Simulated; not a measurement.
# SnLuPd2, PBEsol with spin-orbit coupling: a self-consistent calculation at fixed positions

Program: an electronic-structure code (development build), plane waves with its own PAW datasets. The cell matches entry 1522423 of the Crystallography Open Database, at 1.025 times its volume per atom.

## Input

Lengths are in Å, energies in eV and positions fractional. Keys for the starting density, mixing and convergence are left out.

```yaml
crystal:
  lattice:
    - [0.0, 3.350226, 3.350226]
    - [3.350226, 0.0, 3.350226]
    - [3.350226, 3.350226, 0.0]
  atoms:
    - { symbol: Sn, position: [0.5, 0.5, 0.5] }
    - { symbol: Lu, position: [0.0, 0.0, 0.0] }
    - { symbol: Pd, position: [0.25, 0.25, 0.25] }
    - { symbol: Pd, position: [0.75, 0.75, 0.75] }
kpoints:
  mp_grid: { grid: [5, 5, 5], shift: [0.0, 0.0, 0.0] }
magnetization:
  noncollinear: true
  spin_orbit: true
scf:
  occupations: { method: fermi_dirac }
hamiltonian:
  pseudopotentials: { kind: paw_fr }
  xc: pbesol
basis:
  ecutwfc: 420
```

## Result

- Free energy: -34401.0138 eV per cell, -8600.2535 eV per atom (its zero depends on the PAW datasets)
- Energy extrapolated to zero smearing: -34400.9823 eV per cell
- Valence electrons: 75
- k-points at the start of the run: 10
- Spin: spinor wavefunctions, with every site's spin moment under 0.01 μB

Electrons near each atom are the smooth valence density's integral over a sphere (radii in Å: Sn 1.40, Lu 1.40, Pd 1.40). The spheres may overlap, only waves up to 11 Å⁻¹ are summed, and the values aren't ionic charges.

| Atom | Electrons |
|---|---|
| Sn 1 | 12.32 |
| Lu 2 | 22.95 |
| Pd 3 | 17.34 |
| Pd 4 | 17.34 |

Long-wave Fourier components of the smooth valence density, as its integral over the cell times exp(-iG·r), in electrons:

| h k l | d, Å | Re | Im |
|---|---|---|---|
| 1 1 1 | 3.869 | 9.66 | 0.00 |
| 0 0 1 | 3.869 | 9.66 | 0.00 |
| 0 1 0 | 3.869 | 9.66 | 0.00 |
| 1 0 0 | 3.869 | 9.66 | 0.00 |
| 0 1 1 | 3.350 | 1.86 | 0.00 |
| 1 0 1 | 3.350 | 1.86 | 0.00 |
| 1 1 0 | 3.350 | 1.86 | 0.00 |
| 1 1 2 | 2.369 | 39.5 | 0.00 |
| 1 2 1 | 2.369 | 39.5 | 0.00 |
| 1 -1 0 | 2.369 | 39.5 | 0.00 |
| 2 1 1 | 2.369 | 39.5 | 0.00 |
| 0 1 -1 | 2.369 | 39.5 | 0.00 |
| 1 0 -1 | 2.369 | 39.5 | 0.00 |
| 0 1 2 | 2.020 | 7.40 | 0.00 |

This state isn't known to be the ground state.
